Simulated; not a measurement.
# Ge2S2O8, PBE with spin-orbit coupling: a self-consistent calculation at fixed positions

Program: an electronic-structure code (development build), plane waves with its own PAW datasets. The cell is a known structure type with other elements put in, at an estimated volume. It was generated, and needn't be a real material.

## Input

Lengths are in Å, energies in eV and positions fractional. Keys for the starting density, mixing and convergence are left out.

```yaml
crystal:
  lattice:
    - [2.611456, 3.977657, 0.0]
    - [2.611456, -3.977657, 0.0]
    - [0.0, 0.0, -6.557364]
  atoms:
    - { symbol: Ge, position: [0.0, 0.0, 0.0] }
    - { symbol: Ge, position: [0.0, 0.0, 0.5] }
    - { symbol: S, position: [0.37, 0.63, 0.75] }
    - { symbol: S, position: [0.63, 0.37, 0.25] }
    - { symbol: O, position: [0.25, 0.75, 0.94] }
    - { symbol: O, position: [0.75, 0.25, 0.44] }
    - { symbol: O, position: [0.75, 0.25, 0.06] }
    - { symbol: O, position: [0.25, 0.75, 0.56] }
    - { symbol: O, position: [0.72, 0.78, 0.75] }
    - { symbol: O, position: [0.28, 0.22, 0.25] }
    - { symbol: O, position: [0.78, 0.72, 0.25] }
    - { symbol: O, position: [0.22, 0.28, 0.75] }
kpoints:
  mp_grid: { grid: [4, 4, 3], shift: [0.5, 0.5, 0.0] }
magnetization:
  noncollinear: true
  spin_orbit: true
scf:
  occupations: { method: fermi_dirac, width: 0.1104 }
hamiltonian:
  pseudopotentials: { kind: paw_fr }
  xc: pbe
basis:
  ecutwfc: 420
```

## Result

- Free energy: -14924.0413 eV per cell, -1243.6701 eV per atom (its zero depends on the PAW datasets)
- Energy extrapolated to zero smearing: -14924.0384 eV per cell
- Valence electrons: 88
- k-points at the start of the run: 12
- Spin: spinor wavefunctions, with every site's spin moment under 0.01 μB

Electrons near each atom are the smooth valence density's integral over a sphere (radii in Å: Ge 1.40, S 1.32, O 0.95). The spheres may overlap, only waves up to 11 Å⁻¹ are summed, and the values aren't ionic charges.

| Atom | Electrons |
|---|---|
| Ge 1 | 13.17 |
| Ge 2 | 13.17 |
| S 3 | 8.86 |
| S 4 | 8.86 |
| O 5 | 5.85 |
| O 6 | 5.85 |
| O 7 | 5.85 |
| O 8 | 5.85 |
| O 9 | 5.93 |
| O 10 | 5.93 |
| O 11 | 5.93 |
| O 12 | 5.93 |

Long-wave Fourier components of the smooth valence density, as its integral over the cell times exp(-iG·r), in electrons:

| h k l | d, Å | Re | Im |
|---|---|---|---|
| 0 1 0 | 4.366 | 17.5 | 0.00 |
| 1 0 0 | 4.366 | 17.5 | 0.00 |
| 1 -1 0 | 3.978 | 19.6 | 0.00 |
| 0 1 1 | 3.634 | -11.6 | 0.00 |
| 0 1 -1 | 3.634 | 11.6 | 0.00 |
| 1 0 1 | 3.634 | 11.6 | 0.00 |
| 1 0 -1 | 3.634 | -11.6 | 0.00 |
| 1 -1 1 | 3.401 | -12.3 | 0.00 |
| 1 -1 -1 | 3.401 | 12.3 | 0.00 |
| 0 0 2 | 3.279 | 9.97 | 0.00 |
| 0 1 2 | 2.622 | 20.2 | 0.00 |
| 0 1 -2 | 2.622 | 20.2 | 0.00 |
| 1 0 2 | 2.622 | 20.2 | 0.00 |
| 1 0 -2 | 2.622 | 20.2 | 0.00 |

This state isn't known to be the ground state.
